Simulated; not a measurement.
# Al2B2Mg, PBEsol: a self-consistent calculation at fixed positions

Program: an electronic-structure code (development build), plane waves with its own PAW datasets. The cell is a known structure type with other elements put in, then strained and with its atoms displaced. It was generated, and needn't be a real material.

## Input

Lengths are in Å, energies in eV and positions fractional. Keys for the starting density, mixing and convergence are left out.

```yaml
crystal:
  lattice:
    - [3.414682, 0.077526, 0.053273]
    - [-1.640201, 2.915218, -0.02078]
    - [0.091764, 0.011648, 5.578552]
  atoms:
    - { symbol: Al, position: [0.278808, 0.600352, 0.388615] }
    - { symbol: Al, position: [0.685912, 0.347858, 0.631601] }
    - { symbol: B, position: [0.336227, 0.661844, 0.75673] }
    - { symbol: B, position: [0.604075, 0.300364, 0.254483] }
    - { symbol: Mg, position: [0.042739, 0.016363, 0.001065] }
kpoints:
  mp_grid: { grid: [6, 6, 3], shift: [0.0, 0.0, 0.5] }
magnetization:
  spin_polarized: false
scf:
  occupations: { method: fermi_dirac }
  lower_state_search: "off"
hamiltonian:
  pseudopotentials: { kind: paw }
  xc: pbesol
basis:
  ecutwfc: 420
```

## Result

- Free energy: -3263.4873 eV per cell, -652.6975 eV per atom (its zero depends on the PAW datasets)
- Energy extrapolated to zero smearing: -3263.4465 eV per cell
- Valence electrons: 22
- k-points at the start of the run: 56
- Spin: not polarised

Electrons near each atom are the smooth valence density's integral over a sphere (radii in Å: Al 1.40, B 1.15, Mg 1.40). The spheres may overlap, only waves up to 11 Å⁻¹ are summed, and the values aren't ionic charges.

| Atom | Electrons |
|---|---|
| Al 1 | 3.14 |
| Al 2 | 3.11 |
| B 3 | 3.09 |
| B 4 | 3.03 |
| Mg 5 | 9.38 |

Long-wave Fourier components of the smooth valence density, as its integral over the cell times exp(-iG·r), in electrons:

| h k l | d, Å | Re | Im |
|---|---|---|---|
| 0 0 1 | 5.576 | 6.08 | 0.13 |
| 1 0 0 | 3.013 | 4.59 | -2.35 |
| 0 1 0 | 2.952 | 5.04 | -1.00 |
| 1 -1 0 | 2.897 | 5.39 | -1.21 |
| 0 0 2 | 2.788 | 4.31 | 0.08 |
| 1 0 1 | 2.684 | 8.03 | -1.58 |
| 1 0 -1 | 2.619 | 5.22 | -2.06 |
| 0 1 1 | 2.612 | 5.09 | -0.86 |
| 0 1 -1 | 2.606 | 8.77 | -0.31 |
| 1 -1 1 | 2.598 | 4.94 | -1.31 |
| 1 -1 -1 | 2.544 | 8.38 | -0.80 |
| 1 0 2 | 2.077 | 6.15 | -1.50 |
| 1 -1 2 | 2.035 | 6.28 | -1.06 |
| 0 1 2 | 2.030 | 6.37 | -0.65 |

This state isn't known to be the ground state.
